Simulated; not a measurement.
# F2S2Pr2, PBE: a self-consistent calculation at fixed positions

Program: an electronic-structure code (development build), plane waves with its own PAW datasets. The cell is strained, with displaced atoms. It was generated, and needn't be a real material.

## Input

Lengths are in Å, energies in eV and positions fractional. Keys for the starting density, mixing and convergence are left out.

```yaml
crystal:
  lattice:
    - [4.029948, 0.012548, 0.001296]
    - [0.012548, 4.02569, 0.000327]
    - [0.002266, 0.000571, 7.031874]
  atoms:
    - { symbol: F, position: [0.715192, 0.24664, 0.993921] }
    - { symbol: F, position: [0.235504, 0.68895, 0.982294] }
    - { symbol: S, position: [0.227231, 0.285509, 0.633111] }
    - { symbol: S, position: [0.685353, 0.706897, 0.358611] }
    - { symbol: Pr, position: [0.199373, 0.342462, 0.245198] }
    - { symbol: Pr, position: [0.763055, 0.780914, 0.782308] }
kpoints:
  mp_grid: { grid: [5, 5, 3], shift: [0.0, 0.5, 0.0] }
magnetization:
  spin_polarized: false
scf:
  occupations: { method: fermi_dirac }
  lower_state_search: "off"
hamiltonian:
  pseudopotentials: { kind: paw }
  xc: pbe
basis:
  ecutwfc: 420
```

## Result

- Free energy: -17300.0301 eV per cell, -2883.3383 eV per atom (its zero depends on the PAW datasets)
- Energy extrapolated to zero smearing: -17299.5331 eV per cell
- Valence electrons: 52
- k-points at the start of the run: 38
- Spin: not polarised

Electrons near each atom are the smooth valence density's integral over a sphere (radii in Å: F 0.96, S 1.32, Pr 1.40). The spheres may overlap, only waves up to 11 Å⁻¹ are summed, and the values aren't ionic charges.

| Atom | Electrons |
|---|---|
| F 1 | 6.70 |
| F 2 | 6.73 |
| S 3 | 5.37 |
| S 4 | 5.44 |
| Pr 5 | 10.46 |
| Pr 6 | 10.31 |

Long-wave Fourier components of the smooth valence density, as its integral over the cell times exp(-iG·r), in electrons:

| h k l | d, Å | Re | Im |
|---|---|---|---|
| 0 0 1 | 7.032 | 8.97 | 0.62 |
| 1 0 0 | 4.030 | 1.32 | -0.04 |
| 0 1 0 | 4.026 | -6.94 | 0.58 |
| 0 0 2 | 3.516 | -2.58 | 3.99 |
| 1 0 1 | 3.497 | -7.77 | 1.26 |
| 1 0 -1 | 3.495 | 7.61 | 1.54 |
| 0 1 1 | 3.494 | -8.38 | 5.84 |
| 0 1 -1 | 3.493 | 6.71 | -4.08 |
| 1 1 0 | 2.857 | -4.51 | 5.15 |
| 1 -1 0 | 2.839 | 2.72 | 6.34 |
| 1 0 2 | 2.650 | -7.54 | -1.10 |
| 1 0 -2 | 2.648 | 2.92 | 0.96 |
| 0 1 2 | 2.648 | -6.43 | -1.07 |
| 0 1 -2 | 2.648 | 6.81 | -0.99 |

This state isn't known to be the ground state.
